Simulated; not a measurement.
# Ru4Au4Ca4, r2SCAN: a self-consistent calculation at fixed positions

Program: an electronic-structure code (development build), plane waves with its own PAW datasets. The cell is a known structure type with other elements put in, then strained and with its atoms displaced. It was generated, and needn't be a real material.

## Input

Lengths are in Å, energies in eV and positions fractional. Keys for the starting density, mixing and convergence are left out.

```yaml
crystal:
  lattice:
    - [7.158626, -0.048665, 0.123712]
    - [-0.030354, 4.578795, -0.052138]
    - [0.131374, -0.088767, 7.372909]
  atoms:
    - { symbol: Ru, position: [0.185668, 0.245901, 0.077328] }
    - { symbol: Ru, position: [0.322963, 0.759589, 0.573315] }
    - { symbol: Ru, position: [0.687999, 0.253466, 0.413774] }
    - { symbol: Ru, position: [0.808918, 0.738972, 0.918316] }
    - { symbol: Au, position: [0.287971, 0.253015, 0.405201] }
    - { symbol: Au, position: [0.201044, 0.758478, 0.90914] }
    - { symbol: Au, position: [0.796636, 0.256283, 0.089097] }
    - { symbol: Au, position: [0.698575, 0.734559, 0.591242] }
    - { symbol: Ca, position: [0.011949, 0.257642, 0.696098] }
    - { symbol: Ca, position: [0.499012, 0.74802, 0.201545] }
    - { symbol: Ca, position: [0.506537, 0.246374, 0.796461] }
    - { symbol: Ca, position: [0.989658, 0.764686, 0.318492] }
kpoints:
  mp_grid: { grid: [3, 4, 3], shift: [0.0, 0.0, 0.5] }
magnetization:
  spin_polarized: false
scf:
  occupations: { method: gaussian, width: 0.0501 }
  lower_state_search: "off"
hamiltonian:
  pseudopotentials: { kind: paw }
  xc: r2scan
basis:
  ecutwfc: 500
```

## Result

- Free energy: -83502.0039 eV per cell, -6958.5003 eV per atom (its zero depends on the PAW datasets)
- Energy extrapolated to zero smearing: -83501.9898 eV per cell
- Valence electrons: 180
- k-points at the start of the run: 19
- Spin: not polarised

Electrons near each atom are the smooth valence density's integral over a sphere (radii in Å: Ru 1.40, Au 1.40, Ca 1.40). The spheres may overlap, only waves up to 11 Å⁻¹ are summed, and the values aren't ionic charges.

| Atom | Electrons |
|---|---|
| Ru 1 | 15.12 |
| Ru 2 | 15.13 |
| Ru 3 | 15.14 |
| Ru 4 | 15.11 |
| Au 5 | 18.07 |
| Au 6 | 18.04 |
| Au 7 | 18.08 |
| Au 8 | 18.10 |
| Ca 9 | 8.51 |
| Ca 10 | 8.52 |
| Ca 11 | 8.51 |
| Ca 12 | 8.50 |

Long-wave Fourier components of the smooth valence density, as its integral over the cell times exp(-iG·r), in electrons:

| h k l | d, Å | Re | Im |
|---|---|---|---|
| 0 0 1 | 7.368 | -1.03 | -0.51 |
| 1 0 0 | 7.155 | -0.36 | 0.49 |
| 1 0 1 | 5.225 | 23.4 | 0.16 |
| 1 0 -1 | 5.046 | 23.3 | 0.76 |
| 0 1 0 | 4.577 | -1.22 | -0.14 |
| 0 1 -1 | 3.929 | 28.4 | -0.67 |
| 1 -1 0 | 3.878 | 1.46 | -2.05 |
| 0 1 1 | 3.849 | -27.0 | -1.93 |
| 1 1 0 | 3.834 | -0.65 | -6.15 |
| 0 0 2 | 3.684 | 26.6 | 2.47 |
| 2 0 0 | 3.577 | -50.0 | -2.35 |
| 1 -1 1 | 3.488 | -6.36 | -1.69 |
| 1 1 -1 | 3.402 | 5.93 | 2.05 |
| 1 1 1 | 3.400 | 7.88 | -0.99 |

This state isn't known to be the ground state.
